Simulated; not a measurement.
# Ca2CuO3, PBE0: a self-consistent calculation at fixed positions

Program: an electronic-structure code (development build), plane waves with its own PAW datasets. The cell is strained, with displaced atoms. It was generated, and needn't be a real material.

## Input

Lengths are in Å, energies in eV and positions fractional. Keys for the starting density, mixing and convergence are left out.

```yaml
crystal:
  lattice:
    - [-0.019865, 0.048141, 3.185847]
    - [-0.148605, -3.930552, -0.055822]
    - [6.051046, 2.181848, -1.602313]
  atoms:
    - { symbol: Ca, position: [0.64686, 0.123273, 0.331428] }
    - { symbol: Ca, position: [0.298524, 0.843532, 0.713218] }
    - { symbol: Cu, position: [0.05682, 0.449576, 0.034751] }
    - { symbol: O, position: [0.877339, 0.292754, 0.659812] }
    - { symbol: O, position: [0.075563, 0.646455, 0.30167] }
    - { symbol: O, position: [0.028842, 0.017447, 0.980327] }
kpoints:
  mp_grid: { grid: [4, 4, 2], shift: [0, 0, 0] }
magnetization:
  spin_polarized: false
scf:
  occupations: { method: fermi_dirac }
hamiltonian:
  pseudopotentials: { kind: paw }
  xc: pbe0
basis:
  ecutwfc: 420
```

## Result

The hybrid ran on the mesh above. Its free energy and density were then corrected to a 6×5×3 mesh, by adding the change that a PBE run showed between the two meshes.

- Free energy: -11963.9894 eV per cell, -1993.9982 eV per atom (its zero depends on the PAW datasets)
- Valence electrons: 57
- k-points at the start of the run: 20
- Spin: not polarised

Electrons near each atom are the smooth valence density's integral over a sphere (radii in Å: Ca 1.40, Cu 1.40, O 0.95). The spheres may overlap, only waves up to 11 Å⁻¹ are summed, and the values aren't ionic charges.

| Atom | Electrons |
|---|---|
| Ca 1 | 8.84 |
| Ca 2 | 8.76 |
| Cu 3 | 20.50 |
| O 4 | 5.72 |
| O 5 | 5.84 |
| O 6 | 5.91 |

Long-wave Fourier components of the smooth valence density, as its integral over the cell times exp(-iG·r), in electrons:

| h k l | d, Å | Re | Im |
|---|---|---|---|
| 0 0 1 | 5.953 | 11.9 | -2.80 |
| 0 1 -1 | 3.813 | -8.66 | -8.09 |
| 0 1 0 | 3.640 | -5.87 | -5.40 |
| 1 0 -1 | 3.087 | 13.2 | -5.78 |
| 1 0 0 | 3.066 | 20.5 | -5.71 |
| 0 0 2 | 2.977 | 3.93 | -4.15 |
| 0 1 -2 | 2.905 | -7.49 | -15.9 |
| 0 1 1 | 2.686 | -11.1 | 1.68 |
| 1 -1 0 | 2.509 | -22.8 | 7.62 |
| 1 0 -2 | 2.501 | 17.3 | 4.01 |
| 1 0 1 | 2.467 | 17.6 | -8.85 |
| 1 1 -1 | 2.436 | -25.0 | -9.19 |
| 1 -1 1 | 2.345 | 0.38 | 9.67 |
| 1 1 -2 | 2.303 | -1.16 | -4.73 |

This state isn't known to be the ground state.
